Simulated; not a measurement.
# ZnAgF3, B3LYP: a self-consistent calculation at fixed positions

Program: an electronic-structure code (development build), plane waves with its own PAW datasets. The cell matches entry 4119063 of the Crystallography Open Database, at 1.006 times its volume per atom.

## Input

Lengths are in Å, energies in eV and positions fractional. Keys for the starting density, mixing and convergence are left out.

```yaml
crystal:
  lattice:
    - [3.89839, 0.0, 0.0]
    - [0.0, 3.89839, 0.0]
    - [0.0, 0.0, 3.89839]
  atoms:
    - { symbol: Zn, position: [0.5, 0.5, 0.5] }
    - { symbol: Ag, position: [0.0, 0.0, 0.0] }
    - { symbol: F, position: [0.5, 0.5, 0.0] }
    - { symbol: F, position: [0.0, 0.5, 0.5] }
    - { symbol: F, position: [0.5, 0.0, 0.5] }
kpoints:
  mp_grid: { grid: [3, 3, 3], shift: [0, 0, 0] }
magnetization:
  spin_polarized: false
scf:
  occupations: { method: fermi_dirac, width: 0.0272 }
hamiltonian:
  pseudopotentials: { kind: paw }
  xc: b3lyp
basis:
  ecutwfc: 420
```

## Result

The hybrid ran on the mesh above. Its free energy and density were then corrected to a 5×5×5 mesh, by adding the change that a BLYP run showed between the two meshes.

- Free energy: -13364.4714 eV per cell, -2672.8943 eV per atom (its zero depends on the PAW datasets)
- Valence electrons: 52
- k-points at the start of the run: 4
- Spin: not polarised

Electrons near each atom are the smooth valence density's integral over a sphere (radii in Å: Zn 1.40, Ag 1.40, F 0.96). The spheres may overlap, only waves up to 11 Å⁻¹ are summed, and the values aren't ionic charges.

| Atom | Electrons |
|---|---|
| Zn 1 | 12.18 |
| Ag 2 | 17.71 |
| F 3 | 6.78 |
| F 4 | 6.78 |
| F 5 | 6.78 |

Long-wave Fourier components of the smooth valence density, as its integral over the cell times exp(-iG·r), in electrons:

| h k l | d, Å | Re | Im |
|---|---|---|---|
| 0 0 1 | 3.898 | -0.84 | 0.00 |
| 0 1 0 | 3.898 | -0.84 | 0.00 |
| 1 0 0 | 3.898 | -0.84 | 0.00 |
| 0 1 1 | 2.757 | 14.7 | 0.00 |
| 0 1 -1 | 2.757 | 14.7 | 0.00 |
| 1 0 1 | 2.757 | 14.7 | 0.00 |
| 1 0 -1 | 2.757 | 14.7 | 0.00 |
| 1 1 0 | 2.757 | 14.7 | 0.00 |
| 1 -1 0 | 2.757 | 14.7 | 0.00 |
| 1 1 1 | 2.251 | 16.3 | 0.00 |
| 1 1 -1 | 2.251 | 16.3 | 0.00 |
| 1 -1 1 | 2.251 | 16.3 | 0.00 |
| 1 -1 -1 | 2.251 | 16.3 | 0.00 |
| 0 0 2 | 1.949 | 26.4 | 0.00 |

This state isn't known to be the ground state.
